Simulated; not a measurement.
# Si16C15, r2SCAN: a self-consistent calculation at fixed positions

Program: an electronic-structure code (development build), plane waves with its own PAW datasets. The cell is a crystal's, with a point defect. It was generated, and needn't be a real material.

## Input

Lengths are in Å, energies in eV and positions fractional. Keys for the starting density, mixing and convergence are left out.

```yaml
crystal:
  lattice:
    - [-4.37314732, 4.37314732, 4.37314732]
    - [4.37314732, -4.37314732, 4.37314732]
    - [4.37314732, 4.37314732, -4.37314732]
  atoms:
    - { symbol: Si, position: [0.0, 0.0, 0.012093711], spin: 0.25 }
    - { symbol: Si, position: [0.0, 0.262093711, 0.75], spin: 0.25 }
    - { symbol: Si, position: [0.0, 0.5, 0.5] }
    - { symbol: Si, position: [0.0, 0.75, 0.25] }
    - { symbol: Si, position: [0.262093711, 0.0, 0.75], spin: 0.25 }
    - { symbol: Si, position: [0.25, 0.25, 0.5] }
    - { symbol: Si, position: [0.25, 0.5, 0.25] }
    - { symbol: Si, position: [0.25, 0.75, 0.0] }
    - { symbol: Si, position: [0.5, 0.0, 0.5] }
    - { symbol: Si, position: [0.5, 0.25, 0.25] }
    - { symbol: Si, position: [0.5, 0.5, 0.0] }
    - { symbol: Si, position: [0.5, 0.75, 0.75] }
    - { symbol: Si, position: [0.75, 0.0, 0.25] }
    - { symbol: Si, position: [0.75, 0.25, 0.0] }
    - { symbol: Si, position: [0.75, 0.5, 0.75] }
    - { symbol: Si, position: [0.737906289, 0.737906289, 0.487906289], spin: 0.25 }
    - { symbol: C, position: [0.25, 0.25, 0.25] }
    - { symbol: C, position: [0.25, 0.5, 0.0] }
    - { symbol: C, position: [0.25, 0.75, 0.75] }
    - { symbol: C, position: [0.25, 0.0, 0.5] }
    - { symbol: C, position: [0.5, 0.25, 0.0] }
    - { symbol: C, position: [0.5, 0.5, 0.75] }
    - { symbol: C, position: [0.5, 0.75, 0.5] }
    - { symbol: C, position: [0.5, 0.0, 0.25] }
    - { symbol: C, position: [0.75, 0.25, 0.75] }
    - { symbol: C, position: [0.75, 0.5, 0.5] }
    - { symbol: C, position: [0.75, 0.75, 0.25] }
    - { symbol: C, position: [0.75, 0.0, 0.0] }
    - { symbol: C, position: [0.0, 0.25, 0.5] }
    - { symbol: C, position: [0.0, 0.5, 0.25] }
    - { symbol: C, position: [0.0, 0.75, 0.0] }
kpoints:
  mp_grid: { grid: [3, 3, 3], shift: [0.0, 0.0, 0.0] }
magnetization:
  spin_polarized: true
scf:
  occupations: { method: gaussian, width: 0.0985 }
hamiltonian:
  pseudopotentials: { kind: paw }
  xc: r2scan
basis:
  ecutwfc: 500
total_charge: 3
```

## Result

- Free energy: -14034.9485 eV per cell, -452.7403 eV per atom (its zero depends on the PAW datasets)
- Energy extrapolated to zero smearing: -14034.9422 eV per cell
- Valence electrons: 121
- k-points at the start of the run: 4
- Spin: collinear, with every site's spin moment under 0.01 μB

Electrons near each atom are the smooth valence density's integral over a sphere (radii in Å: Si 1.40, C 1.06). The spheres may overlap, only waves up to 11 Å⁻¹ are summed, and the values aren't ionic charges.

| Atom | Electrons |
|---|---|
| Si 1 | 4.03 |
| Si 2 | 4.03 |
| Si 3 | 4.37 |
| Si 4 | 4.37 |
| Si 5 | 4.03 |
| Si 6 | 4.37 |
| Si 7 | 4.37 |
| Si 8 | 4.37 |
| Si 9 | 4.37 |
| Si 10 | 4.37 |
| Si 11 | 4.37 |
| Si 12 | 4.37 |
| Si 13 | 4.37 |
| Si 14 | 4.37 |
| Si 15 | 4.37 |
| Si 16 | 4.03 |
| C 17 | 4.21 |
| C 18 | 4.21 |
| C 19 | 4.21 |
| C 20 | 4.21 |
| C 21 | 4.21 |
| C 22 | 4.19 |
| C 23 | 4.21 |
| C 24 | 4.19 |
| C 25 | 4.21 |
| C 26 | 4.21 |
| C 27 | 4.21 |
| C 28 | 4.21 |
| C 29 | 4.21 |
| C 30 | 4.19 |
| C 31 | 4.21 |

Long-wave Fourier components of the smooth valence density, as its integral over the cell times exp(-iG·r), in electrons:

| h k l | d, Å | Re | Im |
|---|---|---|---|
| 0 0 1 | 6.185 | 0.00 | -4.10 |
| 0 1 0 | 6.185 | -4.10 | 0.00 |
| 0 1 -1 | 6.185 | 0.00 | 4.10 |
| 1 0 0 | 6.185 | -4.10 | 0.00 |
| 1 0 -1 | 6.185 | 0.00 | 4.10 |
| 1 -1 0 | 6.185 | -4.10 | 0.00 |
| 1 1 -1 | 4.373 | 0.00 | 3.88 |
| 1 -1 1 | 4.373 | 0.00 | -3.88 |
| 1 -1 -1 | 4.373 | 0.00 | 3.88 |
| 0 1 1 | 3.571 | 0.17 | -3.16 |
| 0 1 -2 | 3.571 | 3.16 | 0.17 |
| 0 2 -1 | 3.571 | 0.17 | 3.16 |
| 1 0 1 | 3.571 | 0.17 | -3.16 |
| 1 0 -2 | 3.571 | 3.16 | 0.17 |

This state isn't known to be the ground state.
